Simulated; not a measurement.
# Re, a composed functional: a self-consistent calculation at fixed positions

Program: an electronic-structure code (development build), plane waves with its own PAW datasets. The cell is a known structure type with other elements put in, at an estimated volume. It was generated, and needn't be a real material.

## Input

Lengths are in Å, energies in eV and positions fractional. Keys for the starting density, mixing and convergence are left out.

```yaml
crystal:
  lattice:
    - [0.0, 1.970472, 1.970472]
    - [1.970472, 0.0, 1.970472]
    - [1.970472, 1.970472, 0.0]
  atoms:
    - { symbol: Re, position: [0.0, 0.0, 0.0] }
kpoints:
  mp_grid: { grid: [5, 5, 5], shift: [0, 0, 0] }
magnetization:
  spin_polarized: false
scf:
  occupations: { method: fermi_dirac, width: 0.0116 }
hamiltonian:
  pseudopotentials: { kind: paw }
  xc:
    exchange: hjs_pbesol
    correlation: pbesol
    exx: { coeff: 0.164, omega: 0.193 }
basis:
  ecutwfc: 420
```

## Result

The hybrid ran on the mesh above. Its free energy and density were then corrected to a 8×8×8 mesh, by adding the change that a PBEsol run showed between the two meshes.

- Free energy: -10759.8903 eV per cell, -10759.8903 eV per atom (its zero depends on the PAW datasets)
- Valence electrons: 15
- k-points at the start of the run: 10
- Spin: not polarised

Electrons near each atom are the smooth valence density's integral over a sphere (radii in Å: Re 1.40). The spheres may overlap, only waves up to 11 Å⁻¹ are summed, and the values aren't ionic charges.

| Atom | Electrons |
|---|---|
| Re 1 | 13.83 |

Long-wave Fourier components of the smooth valence density, as its integral over the cell times exp(-iG·r), in electrons:

| h k l | d, Å | Re | Im |
|---|---|---|---|
| 0 1 0 | 2.275 | 5.62 | 0.00 |
| 1 0 0 | 2.275 | 5.62 | 0.00 |
| 1 1 1 | 2.275 | 5.62 | 0.00 |
| 0 0 1 | 2.275 | 5.62 | 0.00 |
| 0 1 1 | 1.970 | 4.34 | 0.00 |
| 1 0 1 | 1.970 | 4.34 | 0.00 |
| 1 1 0 | 1.970 | 4.34 | 0.00 |
| 1 2 1 | 1.393 | 1.83 | 0.00 |
| 2 1 1 | 1.393 | 1.83 | 0.00 |
| 1 1 2 | 1.393 | 1.83 | 0.00 |
| 1 -1 0 | 1.393 | 1.83 | 0.00 |
| 0 1 -1 | 1.393 | 1.83 | 0.00 |
| 1 0 -1 | 1.393 | 1.83 | 0.00 |
| 0 2 1 | 1.188 | 0.88 | 0.00 |

This state isn't known to be the ground state.
